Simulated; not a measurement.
# Al4S8F2, r2SCAN: a self-consistent calculation at fixed positions

Program: an electronic-structure code (development build), plane waves with its own PAW datasets. The cell is a crystal's, with a point defect. It was generated, and needn't be a real material.

## Input

Lengths are in Å, energies in eV and positions fractional. Keys for the starting density, mixing and convergence are left out.

```yaml
crystal:
  lattice:
    - [0.007347, 5.098978, 5.031196]
    - [5.085299, -0.010766, 5.049309]
    - [5.112798, 5.14459, -0.038265]
  atoms:
    - { symbol: Al, position: [0.01604, 0.981762, 0.990069] }
    - { symbol: Al, position: [0.491453, 0.006248, 0.989941] }
    - { symbol: S, position: [0.998341, 0.000704, 0.502967] }
    - { symbol: Al, position: [0.980463, 0.515696, 0.013703] }
    - { symbol: F, position: [0.367273, 0.386971, 0.368032] }
    - { symbol: F, position: [0.620323, 0.644744, 0.614708] }
    - { symbol: S, position: [0.227637, 0.249007, 0.253132] }
    - { symbol: S, position: [0.202669, 0.762307, 0.77452] }
    - { symbol: S, position: [0.247288, 0.227093, 0.8107] }
    - { symbol: S, position: [0.757872, 0.192092, 0.770692] }
    - { symbol: Al, position: [0.771563, 0.249288, 0.247043] }
    - { symbol: S, position: [0.758705, 0.79174, 0.746386] }
    - { symbol: S, position: [0.219999, 0.791636, 0.228022] }
    - { symbol: S, position: [0.778482, 0.768919, 0.189777] }
kpoints:
  mp_grid: { grid: [3, 3, 3], shift: [0.0, 0.5, 0.5] }
magnetization:
  spin_polarized: false
scf:
  occupations: { method: fermi_dirac }
  lower_state_search: "off"
hamiltonian:
  pseudopotentials: { kind: paw }
  xc: r2scan
basis:
  ecutwfc: 500
```

## Result

- Free energy: -11025.5652 eV per cell, -787.5404 eV per atom (its zero depends on the PAW datasets)
- Energy extrapolated to zero smearing: -11025.3980 eV per cell
- Valence electrons: 74
- k-points at the start of the run: 14
- Spin: not polarised

Electrons near each atom are the smooth valence density's integral over a sphere (radii in Å: Al 1.40, S 1.32, F 0.96). The spheres may overlap, only waves up to 11 Å⁻¹ are summed, and the values aren't ionic charges.

| Atom | Electrons |
|---|---|
| Al 1 | 2.58 |
| Al 2 | 2.49 |
| S 3 | 5.33 |
| Al 4 | 2.42 |
| F 5 | 6.61 |
| F 6 | 6.55 |
| S 7 | 5.18 |
| S 8 | 5.31 |
| S 9 | 5.39 |
| S 10 | 5.32 |
| Al 11 | 1.83 |
| S 12 | 5.31 |
| S 13 | 5.28 |
| S 14 | 5.41 |

Long-wave Fourier components of the smooth valence density, as its integral over the cell times exp(-iG·r), in electrons:

| h k l | d, Å | Re | Im |
|---|---|---|---|
| 0 0 1 | 5.925 | -3.05 | 2.67 |
| 0 1 0 | 5.882 | 3.29 | 4.25 |
| 1 1 1 | 5.865 | -1.48 | 3.37 |
| 1 0 0 | 5.854 | 2.02 | -3.21 |
| 1 0 1 | 5.127 | -5.69 | -1.59 |
| 0 1 1 | 5.095 | 0.05 | 3.33 |
| 1 1 0 | 5.059 | -0.65 | 3.03 |
| 1 1 2 | 3.626 | -8.07 | -1.96 |
| 0 1 -1 | 3.621 | 8.25 | -2.90 |
| 1 -1 0 | 3.602 | 17.5 | 0.54 |
| 1 0 -1 | 3.597 | 13.2 | -0.12 |
| 1 2 1 | 3.583 | -12.8 | 1.64 |
| 2 1 1 | 3.581 | -17.2 | -0.05 |
| 1 0 2 | 3.102 | 11.9 | 2.71 |

This state isn't known to be the ground state.
